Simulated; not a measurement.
# TmN, r2SCAN: a self-consistent calculation at fixed positions

Program: an electronic-structure code (development build), plane waves with its own PAW datasets. The cell is a known structure type with other elements put in, at an estimated volume. It was generated, and needn't be a real material.

## Input

Lengths are in Å, energies in eV and positions fractional. Keys for the starting density, mixing and convergence are left out.

```yaml
crystal:
  lattice:
    - [0.0, 2.39238595, 2.39238595]
    - [2.39238595, 0.0, 2.39238595]
    - [2.39238595, 2.39238595, 0.0]
  symmetry: { detect: false, time_reversal: true }
  atoms:
    - { symbol: Tm, position: [0.0, 0.0, 0.0], spin: 2.0 }
    - { symbol: "N", position: [0.5, 0.5, 0.5] }
kpoints:
  mp_grid: { grid: [6, 6, 6], shift: [0.0, 0.0, 0.0] }
magnetization:
  spin_polarized: true
scf:
  occupations: { method: fermi_dirac, width: 0.0682 }
hamiltonian:
  pseudopotentials: { kind: paw }
  xc: r2scan
basis:
  ecutwfc: 500
```

## Result

- Free energy: -13311.3815 eV per cell, -6655.6908 eV per atom (its zero depends on the PAW datasets)
- Energy extrapolated to zero smearing: -13311.3801 eV per cell
- Valence electrons: 28
- k-points at the start of the run: 112
- Spin: collinear
- Total spin moment of the cell: about 2.0 μB

Electrons near each atom are the smooth valence density's integral over a sphere (radii in Å: Tm 1.40, N 1.02). The spheres may overlap, only waves up to 11 Å⁻¹ are summed, and the values aren't ionic charges. The spin moments are the program's own, from other spheres that don't overlap.

| Atom | Electrons | Spin moment, μB |
|---|---|---|
| Tm 1 | 20.93 | 1.94 |
| N 2 | 4.91 | 0.04 |

Long-wave Fourier components of the smooth valence density, as its integral over the cell times exp(-iG·r), in electrons:

| h k l | d, Å | Re | Im |
|---|---|---|---|
| 0 0 1 | 2.763 | 11.6 | 0.00 |
| 0 1 0 | 2.763 | 11.6 | 0.00 |
| 1 0 0 | 2.763 | 11.6 | 0.00 |
| 1 1 1 | 2.763 | 11.6 | 0.00 |
| 0 1 1 | 2.392 | 16.2 | 0.00 |
| 1 0 1 | 2.392 | 16.2 | 0.00 |
| 1 1 0 | 2.392 | 16.2 | 0.00 |
| 0 1 -1 | 1.692 | 10.9 | 0.00 |
| 1 0 -1 | 1.692 | 10.9 | 0.00 |
| 1 1 2 | 1.692 | 10.9 | 0.00 |
| 1 2 1 | 1.692 | 10.9 | 0.00 |
| 1 -1 0 | 1.692 | 10.9 | 0.00 |
| 2 1 1 | 1.692 | 10.9 | 0.00 |
| 0 1 2 | 1.443 | 6.69 | 0.00 |

This state isn't known to be the ground state. An open f shell has many self-consistent states, and a run often ends in a higher one.
